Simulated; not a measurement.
# CeSb, r2SCAN: a self-consistent calculation at fixed positions

Program: an electronic-structure code (development build), plane waves with its own PAW datasets. The cell is a known structure type with other elements put in, at an estimated volume. It was generated, and needn't be a real material.

## Input

Lengths are in Å, energies in eV and positions fractional. Keys for the starting density, mixing and convergence are left out.

```yaml
crystal:
  lattice:
    - [0.0, 3.22026772, 3.22026772]
    - [3.22026772, 0.0, 3.22026772]
    - [3.22026772, 3.22026772, 0.0]
  atoms:
    - { symbol: Ce, position: [0.0, 0.0, 0.0], spin: 1.0 }
    - { symbol: Sb, position: [0.5, 0.5, 0.5] }
kpoints:
  mp_grid: { grid: [5, 5, 5], shift: [0.0, 0.0, 0.0] }
magnetization:
  spin_polarized: true
scf:
  occupations: { method: fermi_dirac }
hamiltonian:
  pseudopotentials: { kind: paw }
  xc: r2scan
basis:
  ecutwfc: 500
```

## Result

- Free energy: -13091.6565 eV per cell, -6545.8282 eV per atom (its zero depends on the PAW datasets)
- Energy extrapolated to zero smearing: -13091.6384 eV per cell
- Valence electrons: 27
- k-points at the start of the run: 10
- Spin: collinear
- Total spin moment of the cell: about 0.9 μB

Electrons near each atom are the smooth valence density's integral over a sphere (radii in Å: Ce 1.40, Sb 1.40). The spheres may overlap, only waves up to 11 Å⁻¹ are summed, and the values aren't ionic charges. The spin moments are the program's own, from other spheres that don't overlap.

| Atom | Electrons | Spin moment, μB |
|---|---|---|
| Ce 1 | 9.26 | 0.95 |
| Sb 2 | 13.30 | -0.03 |

Long-wave Fourier components of the smooth valence density, as its integral over the cell times exp(-iG·r), in electrons:

| h k l | d, Å | Re | Im |
|---|---|---|---|
| 0 1 0 | 3.718 | -4.36 | 0.00 |
| 1 0 0 | 3.718 | -4.36 | 0.00 |
| 0 0 1 | 3.718 | -4.36 | 0.00 |
| 1 1 1 | 3.718 | -4.36 | 0.00 |
| 0 1 1 | 3.220 | 14.5 | 0.00 |
| 1 0 1 | 3.220 | 14.5 | 0.00 |
| 1 1 0 | 3.220 | 14.5 | 0.00 |
| 1 -1 0 | 2.277 | 9.25 | 0.00 |
| 0 1 -1 | 2.277 | 9.25 | 0.00 |
| 1 0 -1 | 2.277 | 9.25 | 0.00 |
| 1 2 1 | 2.277 | 9.25 | 0.00 |
| 2 1 1 | 2.277 | 9.25 | 0.00 |
| 1 1 2 | 2.277 | 9.25 | 0.00 |
| 1 -1 1 | 1.942 | -4.16 | 0.00 |

This state isn't known to be the ground state. An open f shell has many self-consistent states, and a run often ends in a higher one.
